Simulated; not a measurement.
# ZrCaGe2O7CdNb3, r2SCAN: a self-consistent calculation at fixed positions

Program: an electronic-structure code (development build), plane waves with its own PAW datasets. The cell is a stack of two films. It was generated, and needn't be a real material.

## Input

Lengths are in Å, energies in eV and positions fractional. Keys for the starting density, mixing and convergence are left out.

```yaml
crystal:
  lattice:
    - [5.430889, -0.000547, 0.000704]
    - [0.302039, -4.984541, 0.000243]
    - [0.001523, -0.00048, 11.750264]
  atoms:
    - { symbol: Zr, position: [0.004718, 0.893538, 0.338757] }
    - { symbol: Ca, position: [0.519208, 0.850921, 0.150945] }
    - { symbol: Ge, position: [0.017557, 0.420538, 0.105333] }
    - { symbol: Ge, position: [0.460199, 0.342523, 0.383344] }
    - { symbol: O, position: [0.801364, 0.305961, 0.05018] }
    - { symbol: O, position: [0.158503, 0.143971, 0.184726] }
    - { symbol: O, position: [0.346689, 0.608195, 0.304918] }
    - { symbol: O, position: [0.207073, 0.537188, 0.032802] }
    - { symbol: O, position: [0.66799, 0.137118, 0.31578] }
    - { symbol: O, position: [0.886392, 0.648977, 0.199627] }
    - { symbol: O, position: [0.246823, 0.141716, 0.4232] }
    - { symbol: Cd, position: [0.68855, 0.016532, 0.844619] }
    - { symbol: Nb, position: [0.178415, 0.97728, 0.614881] }
    - { symbol: Nb, position: [0.159173, 0.486818, 0.843507] }
    - { symbol: Nb, position: [0.658112, 0.510229, 0.625245] }
kpoints:
  mp_grid: { grid: [4, 4, 2], shift: [0.0, 0.0, 0.5] }
magnetization:
  spin_polarized: false
scf:
  occupations: { method: fermi_dirac, width: 0.0103 }
  lower_state_search: "off"
hamiltonian:
  pseudopotentials: { kind: paw }
  xc: r2scan
basis:
  ecutwfc: 500
```

## Result

- Free energy: -40553.3286 eV per cell, -2703.5552 eV per atom (its zero depends on the PAW datasets)
- Energy extrapolated to zero smearing: -40553.3257 eV per cell
- Valence electrons: 151
- k-points at the start of the run: 16
- Spin: not polarised

Electrons near each atom are the smooth valence density's integral over a sphere (radii in Å: Zr 1.40, Ca 1.40, Ge 1.40, O 0.95, Cd 1.40, Nb 1.40). The spheres may overlap, only waves up to 11 Å⁻¹ are summed, and the values aren't ionic charges.

| Atom | Electrons |
|---|---|
| Zr 1 | 9.81 |
| Ca 2 | 8.40 |
| Ge 3 | 17.44 |
| Ge 4 | 15.18 |
| O 5 | 5.98 |
| O 6 | 5.73 |
| O 7 | 5.81 |
| O 8 | 6.03 |
| O 9 | 5.83 |
| O 10 | 5.85 |
| O 11 | 5.88 |
| Cd 12 | 18.47 |
| Nb 13 | 10.74 |
| Nb 14 | 10.72 |
| Nb 15 | 10.71 |

Long-wave Fourier components of the smooth valence density, as its integral over the cell times exp(-iG·r), in electrons:

| h k l | d, Å | Re | Im |
|---|---|---|---|
| 0 0 1 | 11.750 | 5.91 | -19.3 |
| 0 0 2 | 5.875 | -15.8 | 5.16 |
| 1 0 0 | 5.421 | 4.00 | -3.09 |
| 0 1 0 | 4.984 | -2.86 | -13.3 |
| 1 0 1 | 4.923 | 5.37 | 5.68 |
| 1 0 -1 | 4.922 | 27.3 | 15.2 |
| 0 1 1 | 4.589 | -13.5 | 8.16 |
| 0 1 -1 | 4.589 | -6.42 | -6.65 |
| 1 0 2 | 3.985 | 1.27 | -25.0 |
| 1 0 -2 | 3.984 | 4.30 | 10.5 |
| 0 0 3 | 3.917 | -3.15 | -7.00 |
| 0 1 2 | 3.801 | -1.30 | 5.95 |
| 0 1 -2 | 3.801 | -21.2 | -26.8 |
| 1 1 0 | 3.785 | -5.36 | 13.9 |

This state isn't known to be the ground state.
